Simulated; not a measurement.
# Au6Cl2, PBE: a self-consistent calculation at fixed positions

Program: an electronic-structure code (development build), plane waves with its own PAW datasets. The cell is a known structure type with other elements put in, then strained and with its atoms displaced. It was generated, and needn't be a real material.

## Input

Lengths are in Å, energies in eV and positions fractional. Keys for the starting density, mixing and convergence are left out.

```yaml
crystal:
  lattice:
    - [3.692472, 0.001255, -0.005154]
    - [1.844383, -5.447338, 0.00187]
    - [0.011247, 0.006575, -8.115307]
  atoms:
    - { symbol: Au, position: [0.629414, 0.785474, 0.929924] }
    - { symbol: Au, position: [0.424281, 0.217754, 0.421281] }
    - { symbol: Au, position: [0.412788, 0.202109, 0.054828] }
    - { symbol: Au, position: [0.573939, 0.791974, 0.556327] }
    - { symbol: Au, position: [0.138369, 0.808157, 0.739624] }
    - { symbol: Au, position: [0.892665, 0.202001, 0.253121] }
    - { symbol: Cl, position: [0.846656, 0.325973, 0.784515] }
    - { symbol: Cl, position: [0.145126, 0.702911, 0.235127] }
kpoints:
  mp_grid: { grid: [5, 4, 3], shift: [0.5, 0.0, 0.0] }
magnetization:
  spin_polarized: false
scf:
  occupations: { method: fermi_dirac }
  lower_state_search: "off"
hamiltonian:
  pseudopotentials: { kind: paw }
  xc: pbe
basis:
  ecutwfc: 420
```

## Result

- Free energy: -81046.2957 eV per cell, -10130.7870 eV per atom (its zero depends on the PAW datasets)
- Energy extrapolated to zero smearing: -81046.2404 eV per cell
- Valence electrons: 128
- k-points at the start of the run: 31
- Spin: not polarised

Electrons near each atom are the smooth valence density's integral over a sphere (radii in Å: Au 1.40, Cl 1.28). The spheres may overlap, only waves up to 11 Å⁻¹ are summed, and the values aren't ionic charges.

| Atom | Electrons |
|---|---|
| Au 1 | 18.09 |
| Au 2 | 18.31 |
| Au 3 | 18.04 |
| Au 4 | 18.23 |
| Au 5 | 18.55 |
| Au 6 | 18.57 |
| Cl 7 | 6.12 |
| Cl 8 | 6.11 |

Long-wave Fourier components of the smooth valence density, as its integral over the cell times exp(-iG·r), in electrons:

| h k l | d, Å | Re | Im |
|---|---|---|---|
| 0 0 1 | 8.115 | 0.95 | -0.86 |
| 0 1 0 | 5.448 | 22.2 | 0.14 |
| 0 1 -1 | 4.527 | 42.2 | -2.01 |
| 0 1 1 | 4.520 | -42.6 | -2.16 |
| 0 0 2 | 4.058 | 1.11 | 4.39 |
| 1 0 0 | 3.498 | -20.1 | 0.85 |
| 1 1 0 | 3.496 | -10.6 | -0.90 |
| 0 1 -2 | 3.257 | -2.12 | 2.03 |
| 0 1 2 | 3.252 | 8.37 | -0.42 |
| 1 0 1 | 3.216 | 2.94 | 2.15 |
| 1 1 1 | 3.213 | 4.39 | 2.00 |
| 1 1 -1 | 3.209 | -12.7 | 1.22 |
| 1 0 -1 | 3.208 | 1.86 | 3.28 |
| 0 2 0 | 2.724 | -58.3 | 1.58 |

This state isn't known to be the ground state.
